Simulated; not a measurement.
# Ru2Sn8Mg2, LDA: a self-consistent calculation at fixed positions

Program: an electronic-structure code (development build), plane waves with its own PAW datasets. The cell is strained, with displaced atoms. It was generated, and needn't be a real material.

## Input

Lengths are in Å, energies in eV and positions fractional. Keys for the starting density, mixing and convergence are left out.

```yaml
crystal:
  lattice:
    - [-0.067032, 6.799552, -0.092499]
    - [6.7824, -0.067032, 0.151148]
    - [3.232444, 3.442904, -5.439561]
  atoms:
    - { symbol: Ru, position: [0.251698, 0.244379, 0.484529] }
    - { symbol: Ru, position: [0.751166, 0.734258, 0.509664] }
    - { symbol: Sn, position: [0.706516, 0.511903, 0.270495] }
    - { symbol: Sn, position: [0.507531, 0.016971, 0.286243] }
    - { symbol: Sn, position: [0.025826, 0.218271, 0.265785] }
    - { symbol: Sn, position: [0.214956, 0.714346, 0.274936] }
    - { symbol: Sn, position: [0.799901, 0.279312, 0.724343] }
    - { symbol: Sn, position: [0.973251, 0.792357, 0.72006] }
    - { symbol: Sn, position: [0.48201, 0.98884, 0.709423] }
    - { symbol: Sn, position: [0.285679, 0.469515, 0.72904] }
    - { symbol: Mg, position: [0.004545, 0.002473, 0.99964] }
    - { symbol: Mg, position: [0.5012, 0.494626, 0.992573] }
kpoints:
  mp_grid: { grid: [3, 3, 4], shift: [0.0, 0.0, 0.5] }
magnetization:
  spin_polarized: false
scf:
  occupations: { method: methfessel_paxton, width: 0.1436 }
  lower_state_search: "off"
hamiltonian:
  pseudopotentials: { kind: paw }
  xc: lda
basis:
  ecutwfc: 420
```

## Result

- Free energy: -62358.4569 eV per cell, -5196.5381 eV per atom (its zero depends on the PAW datasets)
- Energy extrapolated to zero smearing: -62358.4562 eV per cell
- Valence electrons: 164
- k-points at the start of the run: 18
- Spin: not polarised

Electrons near each atom are the smooth valence density's integral over a sphere (radii in Å: Ru 1.40, Sn 1.40, Mg 1.40). The spheres may overlap, only waves up to 11 Å⁻¹ are summed, and the values aren't ionic charges.

| Atom | Electrons |
|---|---|
| Ru 1 | 15.25 |
| Ru 2 | 15.15 |
| Sn 3 | 12.34 |
| Sn 4 | 12.39 |
| Sn 5 | 12.38 |
| Sn 6 | 12.34 |
| Sn 7 | 12.34 |
| Sn 8 | 12.37 |
| Sn 9 | 12.36 |
| Sn 10 | 12.35 |
| Mg 11 | 9.10 |
| Mg 12 | 9.19 |

Long-wave Fourier components of the smooth valence density, as its integral over the cell times exp(-iG·r), in electrons:

| h k l | d, Å | Re | Im |
|---|---|---|---|
| 0 1 0 | 5.878 | -0.09 | -2.56 |
| 1 0 1 | 5.842 | -1.89 | 1.05 |
| 1 0 0 | 5.703 | 0.13 | -1.30 |
| 0 1 1 | 5.647 | -2.71 | -0.29 |
| 0 0 1 | 5.463 | -25.3 | -0.30 |
| 1 -1 0 | 4.845 | 15.7 | -2.09 |
| 1 1 1 | 4.754 | 14.5 | 0.17 |
| 1 -1 1 | 3.720 | -3.21 | 3.38 |
| 1 1 0 | 3.609 | -5.48 | -2.04 |
| 1 1 2 | 3.564 | -3.70 | -0.01 |
| 1 -1 -1 | 3.536 | -0.07 | 0.78 |
| 2 0 1 | 3.398 | 8.28 | -0.89 |
| 0 2 1 | 3.388 | 11.9 | 3.21 |
| 0 1 -1 | 3.270 | -0.54 | -1.38 |

This state isn't known to be the ground state.
